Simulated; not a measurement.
# Sr2Zn4, PBEsol: a self-consistent calculation at fixed positions

Program: an electronic-structure code (development build), plane waves with its own PAW datasets. The cell is strained, with displaced atoms. It was generated, and needn't be a real material.

## Input

Lengths are in Å, energies in eV and positions fractional. Keys for the starting density, mixing and convergence are left out.

```yaml
crystal:
  lattice:
    - [-2.24113, 3.764978, 3.851159]
    - [4.758762, 0.11071, 0.058621]
    - [2.421709, 3.798323, -3.774041]
  atoms:
    - { symbol: Sr, position: [0.309333, 0.046474, 0.195541] }
    - { symbol: Sr, position: [0.705036, 0.974585, 0.794221] }
    - { symbol: Zn, position: [0.270765, 0.334784, 0.594322] }
    - { symbol: Zn, position: [0.873536, 0.321455, 0.23203] }
    - { symbol: Zn, position: [0.747699, 0.670553, 0.416023] }
    - { symbol: Zn, position: [0.086457, 0.665778, 0.762894] }
kpoints:
  mp_grid: { grid: [4, 5, 4], shift: [0.0, 0.0, 0.0] }
magnetization:
  spin_polarized: false
scf:
  occupations: { method: fermi_dirac }
  lower_state_search: "off"
hamiltonian:
  pseudopotentials: { kind: paw }
  xc: pbesol
basis:
  ecutwfc: 420
```

## Result

- Free energy: -20109.2507 eV per cell, -3351.5418 eV per atom (its zero depends on the PAW datasets)
- Energy extrapolated to zero smearing: -20109.1926 eV per cell
- Valence electrons: 68
- k-points at the start of the run: 42
- Spin: not polarised

Electrons near each atom are the smooth valence density's integral over a sphere (radii in Å: Sr 1.40, Zn 1.40). The spheres may overlap, only waves up to 11 Å⁻¹ are summed, and the values aren't ionic charges.

| Atom | Electrons |
|---|---|
| Sr 1 | 8.07 |
| Sr 2 | 8.09 |
| Zn 3 | 11.16 |
| Zn 4 | 11.21 |
| Zn 5 | 11.27 |
| Zn 6 | 11.23 |

Long-wave Fourier components of the smooth valence density, as its integral over the cell times exp(-iG·r), in electrons:

| h k l | d, Å | Re | Im |
|---|---|---|---|
| 1 0 0 | 5.439 | 10.2 | 2.43 |
| 0 0 1 | 5.335 | -11.4 | 0.78 |
| 0 1 1 | 4.111 | 0.19 | -1.90 |
| 0 1 0 | 4.087 | -6.67 | -1.01 |
| 1 -1 -1 | 3.999 | -8.61 | -0.69 |
| 1 -1 0 | 3.942 | -1.44 | -2.26 |
| 1 0 -1 | 3.841 | -9.64 | -1.66 |
| 1 0 1 | 3.778 | 12.5 | 0.99 |
| 1 1 0 | 2.852 | -15.2 | 2.00 |
| 1 1 1 | 2.847 | -17.1 | -2.92 |
| 0 1 2 | 2.787 | -19.1 | 1.67 |
| 0 1 -1 | 2.764 | 16.8 | -0.09 |
| 1 -1 -2 | 2.764 | 18.7 | 0.48 |
| 2 -1 -1 | 2.737 | -15.8 | 1.66 |

This state isn't known to be the ground state.
